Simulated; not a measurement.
# La4Hg8, LDA with spin-orbit coupling: a self-consistent calculation at fixed positions

Program: an electronic-structure code (development build), plane waves with its own PAW datasets. The cell is a known structure type with other elements put in, at an estimated volume. It was generated, and needn't be a real material.

## Input

Lengths are in Å, energies in eV and positions fractional. Keys for the starting density, mixing and convergence are left out.

```yaml
crystal:
  lattice:
    - [10.217067, 0.0, 0.0]
    - [0.0, 7.697604, 0.0]
    - [0.0, 0.0, 4.175336]
  atoms:
    - { symbol: La, position: [0.841, 0.225, 0.25] }
    - { symbol: La, position: [0.159, 0.775, 0.75] }
    - { symbol: La, position: [0.341, 0.275, 0.75] }
    - { symbol: La, position: [0.659, 0.725, 0.25] }
    - { symbol: Hg, position: [0.148, 0.081, 0.25] }
    - { symbol: Hg, position: [0.852, 0.919, 0.75] }
    - { symbol: Hg, position: [0.648, 0.419, 0.75] }
    - { symbol: Hg, position: [0.352, 0.581, 0.25] }
    - { symbol: Hg, position: [0.541, 0.122, 0.25] }
    - { symbol: Hg, position: [0.459, 0.878, 0.75] }
    - { symbol: Hg, position: [0.041, 0.378, 0.75] }
    - { symbol: Hg, position: [0.959, 0.622, 0.25] }
kpoints:
  mp_grid: { grid: [2, 3, 4], shift: [0.5, 0.5, 0.0] }
magnetization:
  noncollinear: true
  spin_orbit: true
scf:
  occupations: { method: fermi_dirac }
hamiltonian:
  pseudopotentials: { kind: paw_fr }
  xc: lda
basis:
  ecutwfc: 420
```

## Result

- Free energy: -132821.9936 eV per cell, -11068.4995 eV per atom (its zero depends on the PAW datasets)
- Energy extrapolated to zero smearing: -132821.8191 eV per cell
- Valence electrons: 204
- k-points at the start of the run: 6
- Spin: spinor wavefunctions, with every site's spin moment under 0.01 μB

Electrons near each atom are the smooth valence density's integral over a sphere (radii in Å: La 1.40, Hg 1.40). The spheres may overlap, only waves up to 11 Å⁻¹ are summed, and the values aren't ionic charges.

| Atom | Electrons |
|---|---|
| La 1 | 8.21 |
| La 2 | 8.21 |
| La 3 | 8.21 |
| La 4 | 8.21 |
| Hg 5 | 18.65 |
| Hg 6 | 18.65 |
| Hg 7 | 18.65 |
| Hg 8 | 18.65 |
| Hg 9 | 18.68 |
| Hg 10 | 18.68 |
| Hg 11 | 18.68 |
| Hg 12 | 18.68 |

Long-wave Fourier components of the smooth valence density, as its integral over the cell times exp(-iG·r), in electrons:

| h k l | d, Å | Re | Im |
|---|---|---|---|
| 1 1 0 | 6.148 | -9.53 | 0.00 |
| 1 -1 0 | 6.148 | -9.53 | 0.00 |
| 2 0 0 | 5.109 | 27.1 | 0.00 |
| 2 1 0 | 4.256 | -27.8 | 0.00 |
| 2 -1 0 | 4.256 | 27.8 | 0.00 |
| 1 0 1 | 3.865 | -13.5 | 0.00 |
| 1 0 -1 | 3.865 | 13.5 | 0.00 |
| 0 2 0 | 3.849 | 12.0 | 0.00 |
| 1 2 0 | 3.602 | -18.9 | 0.00 |
| 1 -2 0 | 3.602 | 18.9 | 0.00 |
| 1 1 1 | 3.454 | 10.7 | 0.00 |
| 1 1 -1 | 3.454 | -10.7 | 0.00 |
| 1 -1 1 | 3.454 | -10.7 | 0.00 |
| 1 -1 -1 | 3.454 | 10.7 | 0.00 |

This state isn't known to be the ground state.
